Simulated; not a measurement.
# Ir5Sr2B4, a composed functional: a self-consistent calculation at fixed positions

Program: an electronic-structure code (development build), plane waves with its own PAW datasets. The cell is a known structure type with other elements put in, then strained and with its atoms displaced. It was generated, and needn't be a real material.

## Input

Lengths are in Å, energies in eV and positions fractional. Keys for the starting density, mixing and convergence are left out.

```yaml
crystal:
  lattice:
    - [-5.518373, -0.007171, -0.002449]
    - [2.761757, 0.005617, 5.788341]
    - [2.765666, 5.012233, 0.002973]
  atoms:
    - { symbol: Ir, position: [0.246372, 0.498959, 0.492365] }
    - { symbol: Ir, position: [0.740283, 0.497933, 0.490998] }
    - { symbol: Ir, position: [0.000563, 0.00465, 0.497055] }
    - { symbol: Ir, position: [0.505754, 0.003568, 0.513593] }
    - { symbol: Ir, position: [0.500294, 0.002456, 0.000263] }
    - { symbol: Sr, position: [0.146432, 0.289934, 0.995319] }
    - { symbol: Sr, position: [0.865819, 0.7197, 0.009904] }
    - { symbol: B, position: [0.464242, 0.260311, 0.678058] }
    - { symbol: B, position: [0.789365, 0.261123, 0.32461] }
    - { symbol: B, position: [0.532699, 0.746456, 0.316253] }
    - { symbol: B, position: [0.199455, 0.749922, 0.6634] }
kpoints:
  mp_grid: { grid: [4, 3, 4], shift: [0.0, 0.5, 0.0] }
magnetization:
  spin_polarized: false
scf:
  occupations: { method: fermi_dirac, width: 0.0189 }
  lower_state_search: "off"
hamiltonian:
  pseudopotentials: { kind: paw }
  xc: { exchange: r2scan, correlation: pbe }
basis:
  ecutwfc: 500
```

## Result

- Free energy: -67475.9064 eV per cell, -6134.1733 eV per atom (its zero depends on the PAW datasets)
- Energy extrapolated to zero smearing: -67475.9034 eV per cell
- Valence electrons: 117
- k-points at the start of the run: 26
- Spin: not polarised

Electrons near each atom are the smooth valence density's integral over a sphere (radii in Å: Ir 1.40, Sr 1.40, B 1.15). The spheres may overlap, only waves up to 11 Å⁻¹ are summed, and the values aren't ionic charges.

| Atom | Electrons |
|---|---|
| Ir 1 | 16.39 |
| Ir 2 | 16.41 |
| Ir 3 | 16.32 |
| Ir 4 | 16.29 |
| Ir 5 | 16.26 |
| Sr 6 | 8.15 |
| Sr 7 | 8.15 |
| B 8 | 3.16 |
| B 9 | 3.16 |
| B 10 | 3.10 |
| B 11 | 3.12 |

Long-wave Fourier components of the smooth valence density, as its integral over the cell times exp(-iG·r), in electrons:

| h k l | d, Å | Re | Im |
|---|---|---|---|
| 0 1 0 | 5.787 | 10.9 | -1.15 |
| 0 0 1 | 5.009 | -31.2 | -0.91 |
| 1 -1 -1 | 4.466 | -7.91 | 0.71 |
| 1 0 -1 | 4.463 | -7.98 | 0.77 |
| 1 -1 0 | 4.457 | -7.56 | 0.04 |
| 1 0 0 | 4.455 | -8.13 | 0.10 |
| 0 1 1 | 3.788 | 10.3 | 2.81 |
| 0 1 -1 | 3.786 | 9.00 | -1.46 |
| 1 -2 -1 | 3.018 | -15.8 | 0.13 |
| 1 1 -1 | 3.015 | -16.6 | 1.33 |
| 1 -2 0 | 3.015 | -16.6 | 0.06 |
| 1 1 0 | 3.013 | -15.6 | 1.03 |
| 0 2 0 | 2.894 | 34.8 | -0.10 |
| 1 -1 -2 | 2.777 | -0.45 | -1.62 |

This state isn't known to be the ground state.
